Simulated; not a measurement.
# F6WNa, CAM-B3LYP: a self-consistent calculation at fixed positions

Program: an electronic-structure code (development build), plane waves with its own PAW datasets. The cell is a known structure type with other elements put in, then strained and with its atoms displaced. It was generated, and needn't be a real material.

## Input

Lengths are in Å, energies in eV and positions fractional. Keys for the starting density, mixing and convergence are left out.

```yaml
crystal:
  lattice:
    - [-0.031581, 4.22134, 4.209634]
    - [4.190652, 0.028758, 4.149295]
    - [4.265056, 4.235406, -0.045646]
  atoms:
    - { symbol: F, position: [0.767274, 0.220108, 0.223718] }
    - { symbol: F, position: [0.243189, 0.750061, 0.223764] }
    - { symbol: F, position: [0.213821, 0.773472, 0.772165] }
    - { symbol: F, position: [0.752041, 0.196589, 0.821853] }
    - { symbol: F, position: [0.214725, 0.234765, 0.765224] }
    - { symbol: F, position: [0.796943, 0.809, 0.19372] }
    - { symbol: W, position: [0.988936, 0.051477, 0.985501] }
    - { symbol: Na, position: [0.506397, 0.49997, 0.487396] }
kpoints:
  mp_grid: { grid: [2, 2, 2], shift: [0, 0, 0] }
magnetization:
  spin_polarized: false
scf:
  occupations: { method: gaussian, width: 0.1874 }
hamiltonian:
  pseudopotentials: { kind: paw }
  xc: cam_b3lyp
basis:
  ecutwfc: 420
```

## Result

The hybrid ran on the mesh above. Its free energy and density were then corrected to a 4×4×4 mesh, by adding the change that a BLYP run showed between the two meshes.

- Free energy: -16766.3844 eV per cell, -2095.7980 eV per atom (its zero depends on the PAW datasets)
- Valence electrons: 65
- k-points at the start of the run: 8
- Spin: not polarised

Electrons near each atom are the smooth valence density's integral over a sphere (radii in Å: F 0.96, W 1.40, Na 1.40). The spheres may overlap, only waves up to 11 Å⁻¹ are summed, and the values aren't ionic charges.

| Atom | Electrons |
|---|---|
| F 1 | 6.88 |
| F 2 | 6.72 |
| F 3 | 6.72 |
| F 4 | 6.89 |
| F 5 | 6.87 |
| F 6 | 6.82 |
| W 7 | 14.24 |
| Na 8 | 8.28 |

Long-wave Fourier components of the smooth valence density, as its integral over the cell times exp(-iG·r), in electrons:

| h k l | d, Å | Re | Im |
|---|---|---|---|
| 0 0 1 | 4.924 | 11.2 | 0.06 |
| 1 0 0 | 4.902 | 8.23 | 0.82 |
| 1 1 1 | 4.854 | 9.80 | -1.70 |
| 0 1 0 | 4.810 | 9.07 | -2.79 |
| 0 1 1 | 4.242 | 29.4 | -1.71 |
| 1 0 1 | 4.214 | 29.7 | 5.35 |
| 1 1 0 | 4.201 | 30.4 | 2.59 |
| 1 0 -1 | 3.023 | 4.14 | 1.85 |
| 1 1 2 | 3.005 | 4.35 | 1.11 |
| 2 1 1 | 2.981 | 4.34 | 1.21 |
| 1 -1 0 | 2.975 | 2.92 | 4.74 |
| 0 1 -1 | 2.970 | 5.22 | -3.67 |
| 1 2 1 | 2.948 | 3.74 | -0.18 |
| 0 1 2 | 2.579 | 1.58 | -2.35 |

This state isn't known to be the ground state.
